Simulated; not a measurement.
# BaCu2S2, CAM-B3LYP: a self-consistent calculation at fixed positions

Program: an electronic-structure code (development build), plane waves with its own PAW datasets. The cell is a known structure type with other elements put in, then strained and with its atoms displaced. It was generated, and needn't be a real material.

## Input

Lengths are in Å, energies in eV and positions fractional. Keys for the starting density, mixing and convergence are left out.

```yaml
crystal:
  lattice:
    - [4.254815, 0.085075, -0.076055]
    - [-2.05373, 3.604239, 0.057612]
    - [-0.124748, 0.037091, 6.91599]
  atoms:
    - { symbol: Ba, position: [0.998178, 0.989859, 0.994677], spin: 0.0 }
    - { symbol: Cu, position: [0.351531, 0.707131, 0.615887], spin: 1.0 }
    - { symbol: Cu, position: [0.663996, 0.343385, 0.357758], spin: 1.0 }
    - { symbol: S, position: [0.338517, 0.633374, 0.244553], spin: 0.0 }
    - { symbol: S, position: [0.712842, 0.357851, 0.709242], spin: 0.0 }
kpoints:
  mp_grid: { grid: [3, 3, 2], shift: [0, 0, 0] }
magnetization:
  spin_polarized: true
scf:
  occupations: { method: fermi_dirac }
hamiltonian:
  pseudopotentials: { kind: paw }
  xc: cam_b3lyp
basis:
  ecutwfc: 420
```

## Result

The hybrid ran on the mesh above. Its free energy and density were then corrected to a 5×5×3 mesh, by adding the change that a BLYP run showed between the two meshes.

- Free energy: -21060.5309 eV per cell, -4212.1062 eV per atom (its zero depends on the PAW datasets)
- Valence electrons: 60
- k-points at the start of the run: 10
- Spin: collinear, with every site's spin moment under 0.01 μB

Electrons near each atom are the smooth valence density's integral over a sphere (radii in Å: Ba 1.40, Cu 1.40, S 1.32). The spheres may overlap, only waves up to 11 Å⁻¹ are summed, and the values aren't ionic charges.

| Atom | Electrons |
|---|---|
| Ba 1 | 7.41 |
| Cu 2 | 18.33 |
| Cu 3 | 18.41 |
| S 4 | 5.46 |
| S 5 | 5.44 |

Long-wave Fourier components of the smooth valence density, as its integral over the cell times exp(-iG·r), in electrons:

| h k l | d, Å | Re | Im |
|---|---|---|---|
| 0 0 1 | 6.912 | -17.9 | -1.94 |
| 1 0 0 | 3.738 | -15.6 | 1.36 |
| 0 1 0 | 3.644 | -12.9 | 2.25 |
| 1 -1 0 | 3.608 | -14.9 | -1.43 |
| 0 0 2 | 3.456 | -3.53 | -1.86 |
| 1 0 -1 | 3.324 | 3.21 | -1.05 |
| 1 0 1 | 3.253 | 28.3 | 1.29 |
| 1 -1 -1 | 3.248 | 28.7 | 2.18 |
| 0 1 1 | 3.240 | -2.45 | 2.12 |
| 0 1 -1 | 3.208 | 27.4 | -6.21 |
| 1 -1 1 | 3.152 | 1.67 | -1.76 |
| 1 0 -2 | 2.571 | 26.0 | -5.44 |
| 1 -1 -2 | 2.543 | -17.7 | -0.17 |
| 0 1 2 | 2.523 | 29.1 | 1.04 |

This state isn't known to be the ground state.
